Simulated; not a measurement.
# Al2H8Na2, PBE: a self-consistent calculation at fixed positions

Program: an electronic-structure code (development build), plane waves with its own PAW datasets. The cell is disordered. It was generated, and needn't be a real material.

## Input

Lengths are in Å, energies in eV and positions fractional. Keys for the starting density, mixing and convergence are left out.

```yaml
crystal:
  lattice:
    - [5.569059, -0.156364, 0.463068]
    - [-1.189552, 5.212006, 0.099728]
    - [-1.135836, 0.830629, 5.391139]
  atoms:
    - { symbol: Al, position: [0.242042, 0.136983, 0.327917] }
    - { symbol: Al, position: [0.275408, 0.213938, 0.815024] }
    - { symbol: H, position: [0.457806, 0.464615, 0.501035] }
    - { symbol: H, position: [0.736862, 0.022677, 0.682109] }
    - { symbol: H, position: [0.969763, 0.958358, 0.626662] }
    - { symbol: H, position: [0.943241, 0.30595, 0.88035] }
    - { symbol: H, position: [0.245324, 0.765985, 0.229011] }
    - { symbol: H, position: [0.983805, 0.856202, 0.902546] }
    - { symbol: H, position: [0.074377, 0.431517, 0.078081] }
    - { symbol: H, position: [0.74196, 0.740777, 0.700325] }
    - { symbol: Na, position: [0.899606, 0.476217, 0.453797] }
    - { symbol: Na, position: [0.672287, 0.965046, 0.129867] }
kpoints:
  mp_grid: { grid: [4, 4, 4], shift: [0.5, 0.0, 0.0] }
magnetization:
  spin_polarized: false
scf:
  occupations: { method: fermi_dirac }
  lower_state_search: "off"
hamiltonian:
  pseudopotentials: { kind: paw }
  xc: pbe
basis:
  ecutwfc: 420
```

## Result

- Free energy: -4166.5030 eV per cell, -347.2086 eV per atom (its zero depends on the PAW datasets)
- Energy extrapolated to zero smearing: -4166.4789 eV per cell
- Valence electrons: 32
- k-points at the start of the run: 32
- Spin: not polarised

Electrons near each atom are the smooth valence density's integral over a sphere (radii in Å: Al 1.40, H 0.66, Na 1.40). The spheres may overlap, only waves up to 11 Å⁻¹ are summed, and the values aren't ionic charges.

| Atom | Electrons |
|---|---|
| Al 1 | 1.77 |
| Al 2 | 1.79 |
| H 3 | 0.56 |
| H 4 | 0.52 |
| H 5 | 0.51 |
| H 6 | 0.55 |
| H 7 | 0.55 |
| H 8 | 0.55 |
| H 9 | 0.54 |
| H 10 | 0.49 |
| Na 11 | 8.25 |
| Na 12 | 8.23 |

Long-wave Fourier components of the smooth valence density, as the integral over the cell of the density times exp(-iG·r), in electrons:

| h k l | d, Å | Re | Im |
|---|---|---|---|
| 0 0 1 | 5.432 | -2.12 | -5.87 |
| 1 0 0 | 5.400 | 4.91 | 8.86 |
| 0 1 0 | 5.092 | 1.69 | -1.20 |
| 1 -1 0 | 4.214 | -5.57 | 3.80 |
| 0 1 1 | 4.113 | 12.4 | -0.25 |
| 1 0 -1 | 3.992 | -8.98 | -1.93 |
| 1 -1 -1 | 3.741 | -0.51 | 2.64 |
| 1 0 1 | 3.685 | -2.91 | 1.39 |
| 0 1 -1 | 3.414 | 9.67 | 3.43 |
| 1 1 0 | 3.344 | -9.40 | 1.00 |
| 1 -1 1 | 3.029 | 6.09 | 12.2 |
| 1 1 1 | 2.944 | 2.00 | 11.4 |
| 1 1 -1 | 2.760 | -1.19 | 3.09 |
| 0 0 2 | 2.716 | 4.55 | -3.39 |

This state isn't known to be the ground state.
